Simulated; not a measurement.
# TlCl4, PBE: a self-consistent calculation at fixed positions

Program: an electronic-structure code (development build), plane waves with its own PAW datasets. The system is an isolated atom, molecule or cluster in a periodic box.

## Input

Lengths are in Å, energies in eV and positions fractional. Keys for the starting density, mixing and convergence are left out.

```yaml
crystal:
  lattice:
    - [11.54824, 0.0, 0.0]
    - [0.0, 11.867352, 0.0]
    - [0.0, 0.0, 11.078718]
  atoms:
    - { symbol: Tl, position: [0.491904185, 0.499461666, 0.502466636], spin: 0.2 }
    - { symbol: Cl, position: [0.351285901, 0.576260395, 0.366420837], spin: 0.2 }
    - { symbol: Cl, position: [0.560853389, 0.645736713, 0.633579163], spin: 0.2 }
    - { symbol: Cl, position: [0.648714099, 0.419472696, 0.390670592], spin: 0.2 }
    - { symbol: Cl, position: [0.40174811, 0.354263287, 0.622519029], spin: 0.2 }
kpoints:
  mp_grid: { grid: [1, 1, 1], shift: [0.0, 0.0, 0.0] }
magnetization:
  spin_polarized: true
scf:
  occupations: { method: fermi_dirac }
hamiltonian:
  pseudopotentials: { kind: paw }
  xc: pbe
basis:
  ecutwfc: 420
```

## Result

- Free energy: -15763.3990 eV per cell, -3152.6798 eV per atom (its zero depends on the PAW datasets)
- Energy extrapolated to zero smearing: -15763.2239 eV per cell
- Valence electrons: 41
- k-points at the start of the run: 1
- Spin: collinear
- Total spin moment of the cell: about 0.5 μB

Electrons near each atom are the smooth valence density's integral over a sphere (radii in Å: Tl 1.40, Cl 1.28). The spheres may overlap, only waves up to 11 Å⁻¹ are summed, and the values aren't ionic charges. The spin moments are the program's own, from other spheres that don't overlap.

| Atom | Electrons | Spin moment, μB |
|---|---|---|
| Tl 1 | 11.39 | 0.01 |
| Cl 2 | 6.10 | 0.09 |
| Cl 3 | 6.10 | 0.08 |
| Cl 4 | 6.11 | 0.07 |
| Cl 5 | 6.09 | 0.10 |

Long-wave Fourier components of the smooth valence density, as its integral over the cell times exp(-iG·r), in electrons:

| h k l | d, Å | Re | Im |
|---|---|---|---|
| 0 1 0 | 11.867 | -32.2 | -0.20 |
| 1 0 0 | 11.548 | -31.8 | -2.00 |
| 0 0 1 | 11.079 | -31.0 | 0.60 |
| 1 1 0 | 8.276 | 25.1 | 1.02 |
| 1 -1 0 | 8.276 | 25.0 | 1.90 |
| 0 1 1 | 8.098 | 24.9 | 2.69 |
| 0 1 -1 | 8.098 | 25.0 | -1.25 |
| 1 0 1 | 7.995 | 24.8 | -1.86 |
| 1 0 -1 | 7.995 | 24.3 | 4.07 |
| 1 1 1 | 6.630 | -19.6 | -6.88 |
| 1 1 -1 | 6.630 | -20.6 | 5.13 |
| 1 -1 1 | 6.630 | -20.2 | 6.23 |
| 1 -1 -1 | 6.630 | -19.4 | -7.53 |
| 0 2 0 | 5.934 | 14.0 | 0.24 |

This state isn't known to be the ground state.
